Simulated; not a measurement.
# Bi2Ce2Ga6Y3, PBE: a self-consistent calculation at fixed positions

Program: an electronic-structure code (development build), plane waves with its own PAW datasets. The cell is a stack of two films. It was generated, and needn't be a real material.

## Input

Lengths are in Å, energies in eV and positions fractional. Keys for the starting density, mixing and convergence are left out.

```yaml
crystal:
  lattice:
    - [4.265208, 0.088285, -0.045092]
    - [-2.056147, 3.661066, 0.146793]
    - [-0.206984, 0.658557, 21.008957]
  atoms:
    - { symbol: Bi, position: [0.039246, 0.683428, 0.047374] }
    - { symbol: Bi, position: [0.728646, 0.997681, 0.246638] }
    - { symbol: Ce, position: [0.377807, 0.361861, 0.151852] }
    - { symbol: Ce, position: [0.057413, 0.710158, 0.341177] }
    - { symbol: Ga, position: [0.86107, 0.427065, 0.462958] }
    - { symbol: Ga, position: [0.872619, 0.435281, 0.653101] }
    - { symbol: Ga, position: [0.853052, 0.406324, 0.848337] }
    - { symbol: Ga, position: [0.203681, 0.073765, 0.475318] }
    - { symbol: Ga, position: [0.190034, 0.063224, 0.659331] }
    - { symbol: Ga, position: [0.202852, 0.052291, 0.848671] }
    - { symbol: "Y", position: [0.546683, 0.780889, 0.566615] }
    - { symbol: "Y", position: [0.541112, 0.760958, 0.75337] }
    - { symbol: "Y", position: [0.522485, 0.741721, 0.945924] }
kpoints:
  mp_grid: { grid: [5, 5, 1], shift: [0.5, 0.0, 0.5] }
magnetization:
  spin_polarized: false
scf:
  occupations: { method: fermi_dirac }
  lower_state_search: "off"
hamiltonian:
  pseudopotentials: { kind: paw }
  xc: pbe
basis:
  ecutwfc: 420
```

## Result

- Free energy: -72195.0429 eV per cell, -5553.4648 eV per atom (its zero depends on the PAW datasets)
- Energy extrapolated to zero smearing: -72194.7160 eV per cell
- Valence electrons: 165
- k-points at the start of the run: 13
- Spin: not polarised

Electrons near each atom are the smooth valence density's integral over a sphere (radii in Å: Bi 1.40, Ce 1.40, Ga 1.40, Y 1.40). The spheres may overlap, only waves up to 11 Å⁻¹ are summed, and the values aren't ionic charges.

| Atom | Electrons |
|---|---|
| Bi 1 | 13.02 |
| Bi 2 | 13.12 |
| Ce 3 | 9.31 |
| Ce 4 | 9.38 |
| Ga 5 | 12.28 |
| Ga 6 | 12.29 |
| Ga 7 | 12.26 |
| Ga 8 | 12.20 |
| Ga 9 | 12.28 |
| Ga 10 | 12.26 |
| Y 11 | 8.87 |
| Y 12 | 8.86 |
| Y 13 | 8.84 |

Long-wave Fourier components of the smooth valence density, as its integral over the cell times exp(-iG·r), in electrons:

| h k l | d, Å | Re | Im |
|---|---|---|---|
| 0 0 1 | 20.971 | -9.23 | 17.7 |
| 0 0 2 | 10.486 | -0.63 | 0.36 |
| 0 0 3 | 6.990 | -10.4 | 4.56 |
| 0 0 4 | 5.243 | -4.51 | 5.64 |
| 0 0 5 | 4.194 | -10.9 | -46.0 |
| 1 0 0 | 3.762 | 20.0 | -0.45 |
| 1 0 1 | 3.711 | -2.79 | -1.45 |
| 0 1 0 | 3.697 | 2.76 | 3.67 |
| 1 0 -1 | 3.694 | -11.7 | -2.96 |
| 0 1 1 | 3.682 | -0.73 | 9.79 |
| 1 -1 0 | 3.627 | -9.67 | -18.7 |
| 1 -1 -1 | 3.605 | -6.40 | 7.02 |
| 0 1 -1 | 3.601 | -10.4 | 12.2 |
| 0 1 2 | 3.561 | -10.9 | 9.45 |

This state isn't known to be the ground state.
